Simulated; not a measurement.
# Ge4Nb4Ir4, r2SCAN: a self-consistent calculation at fixed positions

Program: an electronic-structure code (development build), plane waves with its own PAW datasets. The cell is a known structure type with other elements put in, at an estimated volume. It was generated, and needn't be a real material.

## Input

Lengths are in Å, energies in eV and positions fractional. Keys for the starting density, mixing and convergence are left out.

```yaml
crystal:
  lattice:
    - [6.502398, 0.0, 0.0]
    - [0.0, 3.84788, 0.0]
    - [0.0, 0.0, 7.378788]
  atoms:
    - { symbol: Ge, position: [0.7296, 0.25, 0.3745] }
    - { symbol: Ge, position: [0.7704, 0.75, 0.8745] }
    - { symbol: Ge, position: [0.2296, 0.25, 0.1255] }
    - { symbol: Ge, position: [0.2704, 0.75, 0.6255] }
    - { symbol: Nb, position: [0.976, 0.25, 0.6723] }
    - { symbol: Nb, position: [0.524, 0.75, 0.1723] }
    - { symbol: Nb, position: [0.476, 0.25, 0.8277] }
    - { symbol: Nb, position: [0.024, 0.75, 0.3277] }
    - { symbol: Ir, position: [0.35432, 0.25, 0.43691] }
    - { symbol: Ir, position: [0.14568, 0.75, 0.93691] }
    - { symbol: Ir, position: [0.85432, 0.25, 0.06309] }
    - { symbol: Ir, position: [0.64568, 0.75, 0.56309] }
kpoints:
  mp_grid: { grid: [3, 5, 3], shift: [0.0, 0.0, 0.0] }
magnetization:
  spin_polarized: false
scf:
  occupations: { method: fermi_dirac }
  lower_state_search: "off"
hamiltonian:
  pseudopotentials: { kind: paw }
  xc: r2scan
basis:
  ecutwfc: 500
```

## Result

- Free energy: -83268.0854 eV per cell, -6939.0071 eV per atom (its zero depends on the PAW datasets)
- Energy extrapolated to zero smearing: -83268.0230 eV per cell
- Valence electrons: 176
- k-points at the start of the run: 12
- Spin: not polarised

Electrons near each atom are the smooth valence density's integral over a sphere (radii in Å: Ge 1.40, Nb 1.40, Ir 1.40). The spheres may overlap, only waves up to 11 Å⁻¹ are summed, and the values aren't ionic charges.

| Atom | Electrons |
|---|---|
| Ge 1 | 13.78 |
| Ge 2 | 13.78 |
| Ge 3 | 13.78 |
| Ge 4 | 13.78 |
| Nb 5 | 11.26 |
| Nb 6 | 11.26 |
| Nb 7 | 11.26 |
| Nb 8 | 11.26 |
| Ir 9 | 16.32 |
| Ir 10 | 16.32 |
| Ir 11 | 16.32 |
| Ir 12 | 16.32 |

Long-wave Fourier components of the smooth valence density, as its integral over the cell times exp(-iG·r), in electrons:

| h k l | d, Å | Re | Im |
|---|---|---|---|
| 1 0 1 | 4.878 | 16.8 | 0.00 |
| 1 0 -1 | 4.878 | 16.8 | 0.00 |
| 0 0 2 | 3.689 | 14.7 | 0.00 |
| 0 1 1 | 3.412 | -19.6 | 0.00 |
| 0 1 -1 | 3.412 | 19.6 | 0.00 |
| 2 0 0 | 3.251 | -22.3 | 0.00 |
| 1 0 2 | 3.209 | -12.2 | 0.00 |
| 1 0 -2 | 3.209 | 12.2 | 0.00 |
| 1 1 1 | 3.021 | 0.34 | 0.00 |
| 1 1 -1 | 3.021 | 0.34 | 0.00 |
| 1 -1 1 | 3.021 | -0.34 | 0.00 |
| 1 -1 -1 | 3.021 | -0.34 | 0.00 |
| 2 0 1 | 2.975 | 0.89 | 0.00 |
| 2 0 -1 | 2.975 | -0.89 | 0.00 |

This state isn't known to be the ground state.
